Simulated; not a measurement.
# NbH2, BLYP: a self-consistent calculation at fixed positions

Program: an electronic-structure code (development build), plane waves with its own PAW datasets. The cell matches entry 9009022 of the Crystallography Open Database, at 0.973 times its volume per atom.

## Input

Lengths are in Å, energies in eV and positions fractional. Keys for the starting density, mixing and convergence are left out.

```yaml
crystal:
  lattice:
    - [0.0, 2.26075, 2.26075]
    - [2.26075, 0.0, 2.26075]
    - [2.26075, 2.26075, 0.0]
  atoms:
    - { symbol: Nb, position: [0.0, 0.0, 0.0] }
    - { symbol: H, position: [0.25, 0.25, 0.25] }
    - { symbol: H, position: [0.75, 0.75, 0.75] }
kpoints:
  mp_grid: { grid: [7, 7, 7], shift: [0.0, 0.0, 0.0] }
magnetization:
  spin_polarized: false
scf:
  occupations: { method: gaussian, width: 0.1613 }
  lower_state_search: "off"
hamiltonian:
  pseudopotentials: { kind: paw }
  xc: blyp
basis:
  ecutwfc: 420
```

## Result

- Free energy: -4597.4187 eV per cell, -1532.4729 eV per atom (its zero depends on the PAW datasets)
- Energy extrapolated to zero smearing: -4597.4112 eV per cell
- Valence electrons: 15
- k-points at the start of the run: 20
- Spin: not polarised

Electrons near each atom are the smooth valence density's integral over a sphere (radii in Å: Nb 1.40, H 0.66). The spheres may overlap, only waves up to 11 Å⁻¹ are summed, and the values aren't ionic charges.

| Atom | Electrons |
|---|---|
| Nb 1 | 11.58 |
| H 2 | 0.79 |
| H 3 | 0.79 |

Long-wave Fourier components of the smooth valence density, as its integral over the cell times exp(-iG·r), in electrons:

| h k l | d, Å | Re | Im |
|---|---|---|---|
| 1 1 1 | 2.611 | 5.72 | 0.00 |
| 0 0 1 | 2.611 | 5.72 | 0.00 |
| 0 1 0 | 2.611 | 5.72 | 0.00 |
| 1 0 0 | 2.611 | 5.72 | 0.00 |
| 0 1 1 | 2.261 | 3.55 | 0.00 |
| 1 0 1 | 2.261 | 3.55 | 0.00 |
| 1 1 0 | 2.261 | 3.55 | 0.00 |
| 1 1 2 | 1.599 | 2.87 | 0.00 |
| 1 2 1 | 1.599 | 2.87 | 0.00 |
| 1 -1 0 | 1.599 | 2.87 | 0.00 |
| 2 1 1 | 1.599 | 2.87 | 0.00 |
| 0 1 -1 | 1.599 | 2.87 | 0.00 |
| 1 0 -1 | 1.599 | 2.87 | 0.00 |
| 2 2 1 | 1.363 | 1.24 | 0.00 |

This state isn't known to be the ground state.
